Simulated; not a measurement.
# Be2Fe2F6, r2SCAN: a self-consistent calculation at fixed positions

Program: an electronic-structure code (development build), plane waves with its own PAW datasets. The cell is a slab in vacuum. It was generated, and needn't be a real material.

## Input

Lengths are in Å, energies in eV and positions fractional. Keys for the starting density, mixing and convergence are left out.

```yaml
crystal:
  lattice:
    - [7.149418, 0.0, 0.0]
    - [0.027254, 2.933536, 0.0]
    - [0.0, 0.0, 20.98484417]
  atoms:
    - { symbol: Be, position: [0.738344, 0.952425, 0.48251439] }
    - { symbol: Be, position: [0.241935, 0.442647, 0.47425869] }
    - { symbol: Fe, position: [0.990018, 0.450779, 0.59055555], spin: 4.0 }
    - { symbol: Fe, position: [0.508294, 0.426612, 0.59494577], spin: -4.0 }
    - { symbol: F, position: [0.750196, 0.455537, 0.55586099] }
    - { symbol: F, position: [0.247391, 0.945794, 0.40505424] }
    - { symbol: F, position: [0.05567, 0.970781, 0.53676633] }
    - { symbol: F, position: [0.549144, 0.466473, 0.42779835] }
    - { symbol: F, position: [0.94021, 0.4504, 0.42544157] }
    - { symbol: F, position: [0.444791, 0.985629, 0.53575797] }
kpoints:
  mp_grid: { grid: [3, 6, 1], shift: [0.5, 0.5, 0.0] }
magnetization:
  spin_polarized: true
scf:
  occupations: { method: fermi_dirac, width: 0.082 }
hamiltonian:
  pseudopotentials: { kind: paw }
  xc: r2scan
efield:
  axis: 3
  dipole_correction: true
basis:
  ecutwfc: 500
```

## Result

- Free energy: -14009.6616 eV per cell, -1400.9662 eV per atom (its zero depends on the PAW datasets)
- Energy extrapolated to zero smearing: -14009.6313 eV per cell
- Valence electrons: 78
- k-points at the start of the run: 9
- Spin: collinear
- Total spin moment of the cell: about 0.1 μB

Electrons near each atom are the smooth valence density's integral over a sphere (radii in Å: Be 1.31, Fe 1.40, F 0.96). The spheres may overlap, only waves up to 11 Å⁻¹ are summed, and the values aren't ionic charges. The spin moments are the program's own, from other spheres that don't overlap.

| Atom | Electrons | Spin moment, μB |
|---|---|---|
| Be 1 | 0.93 | 0.00 |
| Be 2 | 1.00 | 0.00 |
| Fe 3 | 15.78 | 2.99 |
| Fe 4 | 15.57 | -2.99 |
| F 5 | 6.82 | 0.01 |
| F 6 | 6.57 | 0.00 |
| F 7 | 6.79 | 0.08 |
| F 8 | 6.58 | 0.00 |
| F 9 | 6.56 | 0.01 |
| F 10 | 6.77 | -0.07 |

Long-wave Fourier components of the smooth valence density, as its integral over the cell times exp(-iG·r), in electrons:

| h k l | d, Å | Re | Im |
|---|---|---|---|
| 0 0 1 | 20.985 | -68.5 | 12.2 |
| 0 0 2 | 10.492 | 43.5 | -20.2 |
| 1 0 0 | 7.149 | -0.09 | 1.53 |
| 0 0 3 | 6.995 | -11.7 | 22.1 |
| 1 0 1 | 6.767 | -4.07 | -2.05 |
| 1 0 -1 | 6.767 | 3.92 | -1.26 |
| 1 0 2 | 5.908 | 6.91 | 2.25 |
| 1 0 -2 | 5.908 | -6.00 | 1.52 |
| 0 0 4 | 5.246 | -17.0 | -18.5 |
| 1 0 3 | 5.000 | -7.19 | -1.52 |
| 1 0 -3 | 5.000 | 5.78 | -2.02 |
| 1 0 4 | 4.230 | 4.74 | -0.32 |
| 1 0 -4 | 4.230 | -3.65 | 2.14 |
| 0 0 5 | 4.197 | 35.0 | 11.8 |

This state isn't known to be the ground state.
